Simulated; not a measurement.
# Bi4Pd2Tl, PBE with spin-orbit coupling: a self-consistent calculation at fixed positions

Program: an electronic-structure code (development build), plane waves with its own PAW datasets. The cell is a crystal's, with a point defect. It was generated, and needn't be a real material.

## Input

Lengths are in Å, energies in eV and positions fractional. Keys for the starting density, mixing and convergence are left out.

```yaml
crystal:
  lattice:
    - [0.020689, 4.465721, -0.012473]
    - [6.591575, -2.201851, 0.017533]
    - [1.268967, 0.022234, -5.846788]
  atoms:
    - { symbol: Bi, position: [0.162523, 0.29797, 0.664017] }
    - { symbol: Bi, position: [0.835224, 0.67366, 0.327987] }
    - { symbol: Bi, position: [0.568195, 0.158106, 0.204178] }
    - { symbol: Bi, position: [0.411975, 0.857369, 0.804581] }
    - { symbol: Pd, position: [0.240917, 0.453026, 0.171586] }
    - { symbol: Pd, position: [0.767733, 0.532668, 0.815389] }
    - { symbol: Tl, position: [0.920848, 0.020373, 0.019799] }
kpoints:
  mp_grid: { grid: [4, 3, 3], shift: [0.0, 0.0, 0.5] }
magnetization:
  noncollinear: true
  spin_orbit: true
scf:
  occupations: { method: fermi_dirac }
hamiltonian:
  pseudopotentials: { kind: paw_fr }
  xc: pbe
basis:
  ecutwfc: 420
```

## Result

- Free energy: -75179.6338 eV per cell, -10739.9477 eV per atom (its zero depends on the PAW datasets)
- Energy extrapolated to zero smearing: -75179.5751 eV per cell
- Valence electrons: 109
- k-points at the start of the run: 19
- Spin: spinor wavefunctions, with every site's spin moment under 0.01 μB

Electrons near each atom are the smooth valence density's integral over a sphere (radii in Å: Bi 1.40, Pd 1.40, Tl 1.40). The spheres may overlap, only waves up to 11 Å⁻¹ are summed, and the values aren't ionic charges.

| Atom | Electrons |
|---|---|
| Bi 1 | 12.96 |
| Bi 2 | 12.93 |
| Bi 3 | 13.06 |
| Bi 4 | 12.91 |
| Pd 5 | 17.22 |
| Pd 6 | 17.17 |
| Tl 7 | 11.94 |

Long-wave Fourier components of the smooth valence density, as its integral over the cell times exp(-iG·r), in electrons:

| h k l | d, Å | Re | Im |
|---|---|---|---|
| 0 1 0 | 6.454 | -15.3 | -4.41 |
| 0 0 1 | 5.849 | 20.0 | -1.27 |
| 0 1 1 | 4.874 | -0.71 | -0.55 |
| 1 0 0 | 4.231 | 2.79 | 3.22 |
| 1 -1 0 | 4.210 | 5.82 | 1.89 |
| 0 1 -1 | 3.941 | 9.97 | -1.24 |
| 1 0 1 | 3.555 | -2.68 | 3.04 |
| 1 -1 -1 | 3.524 | -5.31 | 7.44 |
| 1 -1 1 | 3.319 | 1.38 | 2.89 |
| 1 0 -1 | 3.313 | -0.40 | 2.03 |
| 0 2 0 | 3.227 | 11.5 | -1.58 |
| 0 2 1 | 3.116 | 5.48 | 1.07 |
| 1 1 0 | 3.111 | -19.5 | 0.88 |
| 1 -2 0 | 3.086 | -22.7 | 8.22 |

This state isn't known to be the ground state.
